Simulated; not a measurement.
# Ge4Zr2GaAuLi2, PBE: a self-consistent calculation at fixed positions

Program: an electronic-structure code (development build), plane waves with its own PAW datasets. The cell is a stack of two films. It was generated, and needn't be a real material.

## Input

Lengths are in Å, energies in eV and positions fractional. Keys for the starting density, mixing and convergence are left out.

```yaml
crystal:
  lattice:
    - [4.034133, -0.057195, -0.037478]
    - [0.056994, -4.098355, 0.005239]
    - [-0.097955, -0.013742, 10.885925]
  atoms:
    - { symbol: Ge, position: [0.820919, 0.194195, 0.086993] }
    - { symbol: Ge, position: [0.310087, 0.703432, 0.090006] }
    - { symbol: Zr, position: [0.321978, 0.210466, 0.255767] }
    - { symbol: Zr, position: [0.304512, 0.704528, 0.519263] }
    - { symbol: Ge, position: [0.813038, 0.214255, 0.453442] }
    - { symbol: Ge, position: [0.811023, 0.717639, 0.315973] }
    - { symbol: Ga, position: [0.954131, 0.952694, 0.875743] }
    - { symbol: Au, position: [0.458749, 0.954703, 0.713251] }
    - { symbol: Li, position: [0.451844, 0.46126, 0.878148] }
    - { symbol: Li, position: [0.961834, 0.464398, 0.714586] }
kpoints:
  mp_grid: { grid: [5, 5, 2], shift: [0.0, 0.0, 0.5] }
magnetization:
  spin_polarized: false
scf:
  occupations: { method: fermi_dirac }
  lower_state_search: "off"
hamiltonian:
  pseudopotentials: { kind: paw }
  xc: pbe
basis:
  ecutwfc: 420
```

## Result

- Free energy: -42891.6948 eV per cell, -4289.1695 eV per atom (its zero depends on the PAW datasets)
- Energy extrapolated to zero smearing: -42891.6243 eV per cell
- Valence electrons: 118
- k-points at the start of the run: 25
- Spin: not polarised

Electrons near each atom are the smooth valence density's integral over a sphere (radii in Å: Ge 1.40, Zr 1.40, Ga 1.40, Au 1.40, Li 1.40). The spheres may overlap, only waves up to 11 Å⁻¹ are summed, and the values aren't ionic charges.

| Atom | Electrons |
|---|---|
| Ge 1 | 12.94 |
| Ge 2 | 12.92 |
| Zr 3 | 10.16 |
| Zr 4 | 10.07 |
| Ge 5 | 13.10 |
| Ge 6 | 13.11 |
| Ga 7 | 12.00 |
| Au 8 | 18.01 |
| Li 9 | 2.83 |
| Li 10 | 2.84 |

Long-wave Fourier components of the smooth valence density, as its integral over the cell times exp(-iG·r), in electrons:

| h k l | d, Å | Re | Im |
|---|---|---|---|
| 0 0 1 | 10.884 | -0.84 | -9.06 |
| 0 0 2 | 5.442 | -4.04 | -2.20 |
| 0 1 0 | 4.097 | 20.2 | 6.26 |
| 1 0 0 | 4.032 | -0.82 | 5.02 |
| 0 1 1 | 3.838 | -2.40 | 15.4 |
| 0 1 -1 | 3.831 | 10.3 | -15.3 |
| 1 0 -1 | 3.804 | -1.65 | 3.54 |
| 1 0 1 | 3.759 | 12.9 | -12.2 |
| 0 0 3 | 3.628 | -3.10 | -19.6 |
| 0 1 2 | 3.278 | -9.41 | -3.28 |
| 1 0 -2 | 3.269 | 27.9 | -12.6 |
| 0 1 -2 | 3.269 | -8.17 | -8.09 |
| 1 0 2 | 3.212 | -5.87 | 20.4 |
| 1 1 0 | 2.915 | 16.7 | -1.70 |

This state isn't known to be the ground state.
